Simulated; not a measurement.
# Au4Ca4, PBEsol: a self-consistent calculation at fixed positions

Program: an electronic-structure code (development build), plane waves with its own PAW datasets. The cell is a known structure type with other elements put in, then strained and with its atoms displaced. It was generated, and needn't be a real material.

## Input

Lengths are in Å, energies in eV and positions fractional. Keys for the starting density, mixing and convergence are left out.

```yaml
crystal:
  lattice:
    - [6.97898, -0.006016, 0.03163]
    - [-0.005894, 6.824121, 0.020683]
    - [0.016915, 0.011291, 3.715249]
  atoms:
    - { symbol: Au, position: [0.21039, 0.023519, 0.291279] }
    - { symbol: Au, position: [0.819379, 0.984763, 0.782269] }
    - { symbol: Au, position: [0.698113, 0.51607, 0.8262] }
    - { symbol: Au, position: [0.338005, 0.557796, 0.31405] }
    - { symbol: Ca, position: [0.58615, 0.237092, 0.15187] }
    - { symbol: Ca, position: [0.394746, 0.776131, 0.786692] }
    - { symbol: Ca, position: [0.121586, 0.355742, 0.765813] }
    - { symbol: Ca, position: [0.922521, 0.721895, 0.26441] }
kpoints:
  mp_grid: { grid: [3, 3, 5], shift: [0.0, 0.0, 0.0] }
magnetization:
  spin_polarized: false
scf:
  occupations: { method: fermi_dirac }
  lower_state_search: "off"
hamiltonian:
  pseudopotentials: { kind: paw }
  xc: pbesol
basis:
  ecutwfc: 420
```

## Result

- Free energy: -59205.0635 eV per cell, -7400.6329 eV per atom (its zero depends on the PAW datasets)
- Energy extrapolated to zero smearing: -59205.0030 eV per cell
- Valence electrons: 116
- k-points at the start of the run: 23
- Spin: not polarised

Electrons near each atom are the smooth valence density's integral over a sphere (radii in Å: Au 1.40, Ca 1.40). The spheres may overlap, only waves up to 11 Å⁻¹ are summed, and the values aren't ionic charges.

| Atom | Electrons |
|---|---|
| Au 1 | 17.89 |
| Au 2 | 17.89 |
| Au 3 | 18.03 |
| Au 4 | 18.16 |
| Ca 5 | 8.78 |
| Ca 6 | 9.04 |
| Ca 7 | 8.62 |
| Ca 8 | 8.76 |

Long-wave Fourier components of the smooth valence density, as its integral over the cell times exp(-iG·r), in electrons:

| h k l | d, Å | Re | Im |
|---|---|---|---|
| 1 0 0 | 6.979 | -3.41 | -2.22 |
| 0 1 0 | 6.824 | -3.79 | 8.63 |
| 1 -1 0 | 4.883 | 16.5 | -0.56 |
| 1 1 0 | 4.875 | 17.5 | -1.52 |
| 0 0 1 | 3.715 | 5.60 | 0.74 |
| 2 0 0 | 3.489 | -28.3 | 7.13 |
| 0 2 0 | 3.412 | 28.4 | -7.65 |
| 1 0 1 | 3.292 | -33.6 | 18.9 |
| 0 1 1 | 3.271 | -1.66 | -5.68 |
| 1 0 -1 | 3.267 | 27.2 | 12.2 |
| 0 1 -1 | 3.255 | -1.54 | -1.43 |
| 2 -1 0 | 3.109 | 20.8 | 4.32 |
| 2 1 0 | 3.105 | -28.6 | 3.56 |
| 1 -2 0 | 3.067 | 6.34 | -4.64 |

This state isn't known to be the ground state.
